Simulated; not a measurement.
# Nd4As2Se10, a composed functional: a self-consistent calculation at fixed positions

Program: an electronic-structure code (development build), plane waves with its own PAW datasets. The cell is a known structure type with other elements put in, then strained and with its atoms displaced. It was generated, and needn't be a real material.

## Input

Lengths are in Å, energies in eV and positions fractional. Keys for the starting density, mixing and convergence are left out.

```yaml
crystal:
  lattice:
    - [8.247213, 0.011049, -0.025341]
    - [0.015948, 11.802904, 0.013262]
    - [-0.012804, 0.004643, 4.038618]
  atoms:
    - { symbol: Nd, position: [0.443208, 0.171711, 0.455251] }
    - { symbol: Nd, position: [0.561607, 0.802842, 0.434591] }
    - { symbol: Nd, position: [0.955415, 0.319899, 0.44752] }
    - { symbol: Nd, position: [0.062726, 0.683654, 0.431344] }
    - { symbol: As, position: [0.966213, 0.002091, 0.016106] }
    - { symbol: As, position: [0.504672, 0.484117, 0.073986] }
    - { symbol: Se, position: [0.780808, 0.096562, 0.584147] }
    - { symbol: Se, position: [0.169487, 0.905236, 0.582141] }
    - { symbol: Se, position: [0.340024, 0.402296, 0.530622] }
    - { symbol: Se, position: [0.671884, 0.571462, 0.509284] }
    - { symbol: Se, position: [0.211277, 0.219597, 0.010616] }
    - { symbol: Se, position: [0.825848, 0.788219, 0.021384] }
    - { symbol: Se, position: [0.662682, 0.320157, 0.889872] }
    - { symbol: Se, position: [0.37263, 0.705253, 0.053214] }
    - { symbol: Se, position: [0.47189, 0.979205, 0.9983] }
    - { symbol: Se, position: [0.952471, 0.476546, 0.004013] }
kpoints:
  mp_grid: { grid: [3, 2, 5], shift: [0.5, 0.0, 0.0] }
magnetization:
  spin_polarized: false
scf:
  occupations: { method: fermi_dirac, width: 0.0134 }
  lower_state_search: standard
hamiltonian:
  pseudopotentials: { kind: paw }
  xc: { exchange: r2scan, correlation: pbe }
basis:
  ecutwfc: 500
```

## Result

- Free energy: -93887.3540 eV per cell, -5867.9596 eV per atom (its zero depends on the PAW datasets)
- Energy extrapolated to zero smearing: -93887.3432 eV per cell
- Valence electrons: 246
- k-points at the start of the run: 16
- Spin: not polarised

Electrons near each atom are the smooth valence density's integral over a sphere (radii in Å: Nd 1.40, As 1.40, Se 1.40). The spheres may overlap, only waves up to 11 Å⁻¹ are summed, and the values aren't ionic charges.

| Atom | Electrons |
|---|---|
| Nd 1 | 11.50 |
| Nd 2 | 11.63 |
| Nd 3 | 11.50 |
| Nd 4 | 11.41 |
| As 5 | 13.58 |
| As 6 | 13.97 |
| Se 7 | 15.02 |
| Se 8 | 14.96 |
| Se 9 | 15.07 |
| Se 10 | 15.05 |
| Se 11 | 15.14 |
| Se 12 | 15.11 |
| Se 13 | 15.12 |
| Se 14 | 15.22 |
| Se 15 | 15.08 |
| Se 16 | 15.20 |

Long-wave Fourier components of the smooth valence density, as its integral over the cell times exp(-iG·r), in electrons:

| h k l | d, Å | Re | Im |
|---|---|---|---|
| 0 1 0 | 11.803 | -5.65 | -2.57 |
| 1 0 0 | 8.247 | -13.4 | 7.13 |
| 1 1 0 | 6.769 | 7.72 | -6.49 |
| 1 -1 0 | 6.752 | 12.3 | -7.18 |
| 0 2 0 | 5.901 | 1.35 | 15.0 |
| 1 2 0 | 4.805 | 9.05 | 13.9 |
| 1 -2 0 | 4.793 | -7.91 | 7.16 |
| 2 0 0 | 4.123 | 15.7 | 14.6 |
| 0 0 1 | 4.039 | 14.9 | -1.97 |
| 0 3 0 | 3.934 | 2.65 | -12.9 |
| 2 1 0 | 3.896 | -3.36 | 11.1 |
| 2 -1 0 | 3.889 | -8.17 | -7.87 |
| 0 1 1 | 3.824 | 17.2 | 12.3 |
| 0 1 -1 | 3.818 | -11.8 | -6.75 |

This state isn't known to be the ground state.
